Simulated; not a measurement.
# Li2Mn2O4, r2SCAN: a self-consistent calculation at fixed positions

Program: an electronic-structure code (development build), plane waves with its own PAW datasets. The cell matches entry 1513980 of the Crystallography Open Database, at 1.021 times its volume per atom.

## Input

Lengths are in Å, energies in eV and positions fractional. Keys for the starting density, mixing and convergence are left out.

```yaml
crystal:
  lattice:
    - [2.82551182, 0.0, 0.0]
    - [0.0, 4.58163892, 0.0]
    - [0.0, 0.0, 5.78696239]
  atoms:
    - { symbol: Li, position: [0.25, 0.25, 0.125] }
    - { symbol: Li, position: [0.75, 0.75, 0.875] }
    - { symbol: Mn, position: [0.25, 0.25, 0.643], spin: 4.5 }
    - { symbol: Mn, position: [0.75, 0.75, 0.357], spin: -4.5 }
    - { symbol: O, position: [0.25, 0.75, 0.136] }
    - { symbol: O, position: [0.75, 0.25, 0.864] }
    - { symbol: O, position: [0.25, 0.75, 0.6] }
    - { symbol: O, position: [0.75, 0.25, 0.4] }
kpoints:
  mp_grid: { grid: [6, 4, 3], shift: [0.5, 0.0, 0.5] }
magnetization:
  spin_polarized: true
scf:
  occupations: { method: fermi_dirac }
hamiltonian:
  pseudopotentials: { kind: paw }
  xc: r2scan
basis:
  ecutwfc: 500
```

## Result

- Free energy: -10499.4516 eV per cell, -1312.4314 eV per atom (its zero depends on the PAW datasets)
- Energy extrapolated to zero smearing: -10499.4493 eV per cell
- Valence electrons: 60
- k-points at the start of the run: 18
- Spin: collinear
- Total spin moment of the cell: about 0.0 μB

Electrons near each atom are the smooth valence density's integral over a sphere (radii in Å: Li 1.40, Mn 1.40, O 0.95). The spheres may overlap, only waves up to 11 Å⁻¹ are summed, and the values aren't ionic charges. The spin moments are the program's own, from other spheres that don't overlap.

| Atom | Electrons | Spin moment, μB |
|---|---|---|
| Li 1 | 3.22 | 0.00 |
| Li 2 | 3.22 | 0.00 |
| Mn 3 | 14.97 | 3.24 |
| Mn 4 | 14.97 | -3.24 |
| O 5 | 5.76 | -0.05 |
| O 6 | 5.76 | 0.05 |
| O 7 | 5.74 | 0.08 |
| O 8 | 5.74 | -0.08 |

Long-wave Fourier components of the smooth valence density, as its integral over the cell times exp(-iG·r), in electrons:

| h k l | d, Å | Re | Im |
|---|---|---|---|
| 0 0 1 | 5.787 | -14.6 | 0.00 |
| 0 1 1 | 3.592 | 16.3 | 0.00 |
| 0 1 -1 | 3.592 | -16.3 | 0.00 |
| 0 0 2 | 2.893 | -2.99 | 0.00 |
| 1 0 1 | 2.539 | 10.6 | 0.00 |
| 1 0 -1 | 2.539 | -10.6 | 0.00 |
| 0 1 2 | 2.446 | -5.84 | 0.00 |
| 0 1 -2 | 2.446 | 5.84 | 0.00 |
| 1 1 0 | 2.405 | -5.81 | 0.00 |
| 1 -1 0 | 2.405 | 5.81 | 0.00 |
| 0 2 0 | 2.291 | -34.5 | 0.00 |
| 1 1 1 | 2.221 | 7.03 | 0.00 |
| 1 1 -1 | 2.221 | 7.03 | 0.00 |
| 1 -1 1 | 2.221 | -7.03 | 0.00 |

This state isn't known to be the ground state.
